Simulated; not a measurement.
# NbCrSe6, PBE +U: a self-consistent calculation at fixed positions

Program: an electronic-structure code (development build), plane waves with its own PAW datasets. The cell is a known structure type with other elements put in, at an estimated volume. It was generated, and needn't be a real material.

## Input

Lengths are in Å, energies in eV and positions fractional. Keys for the starting density, mixing and convergence are left out.

```yaml
crystal:
  lattice:
    - [0.0, 7.00933, 0.0]
    - [7.00933, 0.0, 0.0]
    - [3.504665, 3.504665, -5.347268]
  atoms:
    - { symbol: Nb, position: [0.0, 0.0, 0.0] }
    - { symbol: Cr, position: [0.5, 0.5, 0.0] }
    - { symbol: Se, position: [0.244, 0.244, 0.0] }
    - { symbol: Se, position: [0.244, 0.756, 0.0] }
    - { symbol: Se, position: [0.756, 0.756, 0.0] }
    - { symbol: Se, position: [0.756, 0.244, 0.0] }
    - { symbol: Se, position: [0.216, 0.216, 0.568] }
    - { symbol: Se, position: [0.784, 0.784, 0.432] }
kpoints:
  mp_grid: { grid: [3, 3, 4], shift: [0.0, 0.0, 0.0] }
magnetization:
  spin_polarized: true
scf:
  occupations: { method: methfessel_paxton, width: 0.2632 }
hamiltonian:
  pseudopotentials: { kind: paw }
  xc: pbe
  hubbard:
    projectors: atomic
    sites:
      - { species: Cr, l: d, u_eff: 4.15 }
      - { species: Nb, l: d, u_eff: 0.6 }
    double_counting: amf
basis:
  ecutwfc: 420
```

## Result

- Free energy: -40743.7159 eV per cell, -5092.9645 eV per atom (its zero depends on the PAW datasets)
- Energy extrapolated to zero smearing: -40743.7094 eV per cell
- Valence electrons: 123
- k-points at the start of the run: 19 (the crystal's symmetry wasn't imposed)
- Spin: collinear, with every site's spin moment under 0.01 μB

Electrons near each atom are the smooth valence density's integral over a sphere (radii in Å: Nb 1.40, Cr 1.40, Se 1.40). The spheres may overlap, only waves up to 11 Å⁻¹ are summed, and the values aren't ionic charges.

| Atom | Electrons |
|---|---|
| Nb 1 | 11.90 |
| Cr 2 | 12.99 |
| Se 3 | 14.95 |
| Se 4 | 14.95 |
| Se 5 | 14.95 |
| Se 6 | 14.95 |
| Se 7 | 14.97 |
| Se 8 | 14.97 |

Long-wave Fourier components of the smooth valence density, as its integral over the cell times exp(-iG·r), in electrons:

| h k l | d, Å | Re | Im |
|---|---|---|---|
| 0 1 0 | 5.862 | 6.60 | 0.00 |
| 0 1 1 | 5.862 | 6.60 | 0.00 |
| 1 0 0 | 5.862 | 6.60 | 0.00 |
| 1 0 1 | 5.862 | 6.60 | 0.00 |
| 0 0 1 | 5.347 | 52.5 | 0.00 |
| 1 1 1 | 4.956 | 48.8 | 0.00 |
| 1 -1 0 | 4.956 | 48.8 | 0.00 |
| 1 1 0 | 3.635 | -3.45 | 0.00 |
| 1 1 2 | 3.635 | -3.46 | 0.00 |
| 1 -1 1 | 3.635 | -3.46 | 0.00 |
| 1 -1 -1 | 3.635 | -3.46 | 0.00 |
| 0 2 1 | 3.505 | -5.55 | 0.00 |
| 2 0 1 | 3.505 | -5.54 | 0.00 |
| 0 1 2 | 3.178 | -14.3 | 0.00 |

This state isn't known to be the ground state.
